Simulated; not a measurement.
# Ni2O6Bi2, r2SCAN: a self-consistent calculation at fixed positions

Program: an electronic-structure code (development build), plane waves with its own PAW datasets. The cell is a known structure type with other elements put in, at an estimated volume. It was generated, and needn't be a real material.

## Input

Lengths are in Å, energies in eV and positions fractional. Keys for the starting density, mixing and convergence are left out.

```yaml
crystal:
  lattice:
    - [0.0, 3.94797925, 3.94797925]
    - [3.94797925, 0.0, 3.94797925]
    - [3.94797925, 3.94797925, 0.0]
  atoms:
    - { symbol: Ni, position: [0.0, 0.0, 0.0], spin: 3.0 }
    - { symbol: Ni, position: [0.5, 0.5, 0.5], spin: 3.0 }
    - { symbol: O, position: [0.75, 0.25, 0.25] }
    - { symbol: O, position: [0.25, 0.75, 0.75] }
    - { symbol: O, position: [0.25, 0.75, 0.25] }
    - { symbol: O, position: [0.75, 0.25, 0.75] }
    - { symbol: O, position: [0.25, 0.25, 0.75] }
    - { symbol: O, position: [0.75, 0.75, 0.25] }
    - { symbol: Bi, position: [0.25, 0.25, 0.25] }
    - { symbol: Bi, position: [0.75, 0.75, 0.75] }
kpoints:
  mp_grid: { grid: [4, 4, 4], shift: [0.0, 0.0, 0.0] }
magnetization:
  spin_polarized: true
scf:
  occupations: { method: fermi_dirac, width: 0.0116 }
hamiltonian:
  pseudopotentials: { kind: paw }
  xc: r2scan
basis:
  ecutwfc: 500
```

## Result

- Free energy: -39917.8654 eV per cell, -3991.7865 eV per atom (its zero depends on the PAW datasets)
- Energy extrapolated to zero smearing: -39917.8635 eV per cell
- Valence electrons: 102
- k-points at the start of the run: 8
- Spin: collinear
- Total spin moment of the cell: about 2.0 μB

Electrons near each atom are the smooth valence density's integral over a sphere (radii in Å: Ni 1.38, O 0.95, Bi 1.40). The spheres may overlap, only waves up to 11 Å⁻¹ are summed, and the values aren't ionic charges. The spin moments are the program's own, from other spheres that don't overlap.

| Atom | Electrons | Spin moment, μB |
|---|---|---|
| Ni 1 | 18.09 | 1.08 |
| Ni 2 | 18.09 | 1.08 |
| O 3 | 5.61 | -0.04 |
| O 4 | 5.61 | -0.04 |
| O 5 | 5.61 | -0.04 |
| O 6 | 5.61 | -0.04 |
| O 7 | 5.61 | -0.04 |
| O 8 | 5.61 | -0.04 |
| Bi 9 | 12.27 | 0.00 |
| Bi 10 | 12.27 | 0.00 |

Long-wave Fourier components of the smooth valence density, as the integral over the cell of the density times exp(-iG·r), in electrons:

| h k l | d, Å | Re | Im |
|---|---|---|---|
| 1 1 0 | 3.948 | 20.4 | 0.00 |
| 0 1 1 | 3.948 | 20.4 | 0.00 |
| 1 0 1 | 3.948 | 20.4 | 0.00 |
| 1 -1 0 | 2.792 | 31.6 | 0.00 |
| 0 1 -1 | 2.792 | 31.6 | 0.00 |
| 1 0 -1 | 2.792 | 31.6 | 0.00 |
| 1 2 1 | 2.792 | 31.6 | 0.00 |
| 2 1 1 | 2.792 | 31.6 | 0.00 |
| 1 1 2 | 2.792 | 31.6 | 0.00 |
| 0 2 0 | 2.279 | -9.35 | 0.00 |
| 2 0 0 | 2.279 | -9.35 | 0.00 |
| 0 0 2 | 2.279 | -9.35 | 0.00 |
| 2 2 2 | 2.279 | -9.35 | 0.00 |
| 2 2 0 | 1.974 | 47.0 | 0.00 |

This state isn't known to be the ground state.
